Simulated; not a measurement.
# N8Be4B4, PBE: a self-consistent calculation at fixed positions

Program: an electronic-structure code (development build), plane waves with its own PAW datasets. The cell is a known structure type with other elements put in, then strained and with its atoms displaced. It was generated, and needn't be a real material.

## Input

Lengths are in Å, energies in eV and positions fractional. Keys for the starting density, mixing and convergence are left out.

```yaml
crystal:
  lattice:
    - [4.661133, -0.011809, -0.006489]
    - [-0.013636, 5.380366, -0.005685]
    - [-0.006094, -0.004623, 4.358285]
  atoms:
    - { symbol: "N", position: [0.056885, 0.156803, 0.390258] }
    - { symbol: "N", position: [0.903736, 0.851827, 0.89322] }
    - { symbol: "N", position: [0.423236, 0.604415, 0.879367] }
    - { symbol: "N", position: [0.571799, 0.382603, 0.384084] }
    - { symbol: Be, position: [0.120473, 0.609008, 0.006532] }
    - { symbol: Be, position: [0.900584, 0.345474, 0.524738] }
    - { symbol: Be, position: [0.439336, 0.133028, 0.497252] }
    - { symbol: Be, position: [0.583297, 0.89977, 0.05508] }
    - { symbol: "N", position: [0.051153, 0.656045, 0.379463] }
    - { symbol: "N", position: [0.915729, 0.377175, 0.876556] }
    - { symbol: "N", position: [0.374676, 0.140359, 0.865819] }
    - { symbol: "N", position: [0.563129, 0.858148, 0.407061] }
    - { symbol: B, position: [0.079189, 0.126104, 0.021582] }
    - { symbol: B, position: [0.916225, 0.858802, 0.489309] }
    - { symbol: B, position: [0.389122, 0.613946, 0.496337] }
    - { symbol: B, position: [0.566045, 0.366436, 0.002879] }
kpoints:
  mp_grid: { grid: [4, 4, 4], shift: [0.5, 0.0, 0.0] }
magnetization:
  spin_polarized: false
scf:
  occupations: { method: cold, width: 0.1041 }
  lower_state_search: "off"
hamiltonian:
  pseudopotentials: { kind: paw }
  xc: pbe
basis:
  ecutwfc: 420
```

## Result

- Free energy: -4071.7457 eV per cell, -254.4841 eV per atom (its zero depends on the PAW datasets)
- Energy extrapolated to zero smearing: -4071.7476 eV per cell
- Valence electrons: 60
- k-points at the start of the run: 32
- Spin: not polarised

Electrons near each atom are the smooth valence density's integral over a sphere (radii in Å: N 1.02, Be 1.31, B 1.15). The spheres may overlap, only waves up to 11 Å⁻¹ are summed, and the values aren't ionic charges.

| Atom | Electrons |
|---|---|
| N 1 | 5.16 |
| N 2 | 4.92 |
| N 3 | 5.15 |
| N 4 | 5.23 |
| Be 5 | 4.50 |
| Be 6 | 5.12 |
| Be 7 | 4.38 |
| Be 8 | 3.76 |
| N 9 | 5.27 |
| N 10 | 5.11 |
| N 11 | 5.17 |
| N 12 | 5.23 |
| B 13 | 3.65 |
| B 14 | 3.95 |
| B 15 | 3.70 |
| B 16 | 3.73 |

Long-wave Fourier components of the smooth valence density, as its integral over the cell times exp(-iG·r), in electrons:

| h k l | d, Å | Re | Im |
|---|---|---|---|
| 0 1 0 | 5.380 | -1.81 | -0.35 |
| 1 0 0 | 4.661 | 0.49 | -0.12 |
| 0 0 1 | 4.358 | -0.96 | 0.16 |
| 1 -1 0 | 3.532 | 3.71 | -0.36 |
| 1 1 0 | 3.514 | 1.18 | -0.14 |
| 0 1 -1 | 3.390 | -1.52 | -1.74 |
| 0 1 1 | 3.383 | 0.18 | -2.75 |
| 1 0 -1 | 3.188 | -0.24 | -0.30 |
| 1 0 1 | 3.179 | 1.28 | -1.25 |
| 1 -1 -1 | 2.745 | 1.03 | -1.67 |
| 1 -1 1 | 2.743 | 1.33 | -0.88 |
| 1 1 -1 | 2.740 | -0.51 | 0.99 |
| 1 1 1 | 2.731 | -0.02 | -1.02 |
| 0 2 0 | 2.690 | -3.67 | 0.41 |

This state isn't known to be the ground state.
